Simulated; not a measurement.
# Ge2Cu2Er2, a composed functional: a self-consistent calculation at fixed positions

Program: an electronic-structure code (development build), plane waves with its own PAW datasets. The cell is a known structure type with other elements put in, then strained and with its atoms displaced. It was generated, and needn't be a real material.

## Input

Lengths are in Å, energies in eV and positions fractional. Keys for the starting density, mixing and convergence are left out.

```yaml
crystal:
  lattice:
    - [4.128087, 0.046601, 0.043578]
    - [-2.023686, 3.565407, -0.023719]
    - [0.081625, -0.004173, 7.625314]
  atoms:
    - { symbol: Ge, position: [0.354571, 0.652884, 0.74688] }
    - { symbol: Ge, position: [0.63695, 0.283036, 0.244491] }
    - { symbol: Cu, position: [0.341819, 0.687053, 0.262845] }
    - { symbol: Cu, position: [0.699804, 0.331923, 0.73122] }
    - { symbol: Er, position: [0.046481, 0.998523, 0.001678] }
    - { symbol: Er, position: [0.978483, 0.965047, 0.496763] }
kpoints:
  mp_grid: { grid: [5, 5, 3], shift: [0.0, 0.5, 0.0] }
magnetization:
  spin_polarized: false
scf:
  occupations: { method: cold, width: 0.126 }
  lower_state_search: "off"
hamiltonian:
  pseudopotentials: { kind: paw }
  xc: { exchange: slater, correlation: lyp }
basis:
  ecutwfc: 420
```

## Result

- Free energy: -44957.3356 eV per cell, -7492.8893 eV per atom (its zero depends on the PAW datasets)
- Energy extrapolated to zero smearing: -44957.3531 eV per cell
- Valence electrons: 110
- k-points at the start of the run: 38
- Spin: not polarised

Electrons near each atom are the smooth valence density's integral over a sphere (radii in Å: Ge 1.40, Cu 1.40, Er 1.40). The spheres may overlap, only waves up to 11 Å⁻¹ are summed, and the values aren't ionic charges.

| Atom | Electrons |
|---|---|
| Ge 1 | 13.15 |
| Ge 2 | 13.30 |
| Cu 3 | 18.88 |
| Cu 4 | 18.76 |
| Er 5 | 20.02 |
| Er 6 | 20.01 |

Long-wave Fourier components of the smooth valence density, as its integral over the cell times exp(-iG·r), in electrons:

| h k l | d, Å | Re | Im |
|---|---|---|---|
| 0 0 1 | 7.624 | -3.41 | -0.69 |
| 0 0 2 | 3.812 | -19.9 | -2.04 |
| 1 0 0 | 3.613 | 4.55 | -1.07 |
| 0 1 0 | 3.588 | 9.82 | 2.79 |
| 1 -1 0 | 3.543 | 2.32 | -3.05 |
| 1 0 1 | 3.288 | -10.5 | -3.21 |
| 0 1 -1 | 3.248 | -6.96 | 2.53 |
| 0 1 1 | 3.245 | 10.4 | -9.07 |
| 1 0 -1 | 3.242 | 11.7 | -10.2 |
| 1 -1 1 | 3.236 | 6.69 | -2.37 |
| 1 -1 -1 | 3.190 | -4.53 | -4.40 |
| 1 0 2 | 2.646 | 53.5 | -2.35 |
| 1 -1 2 | 2.620 | 45.9 | -6.13 |
| 0 1 -2 | 2.615 | 49.7 | 2.21 |

This state isn't known to be the ground state.
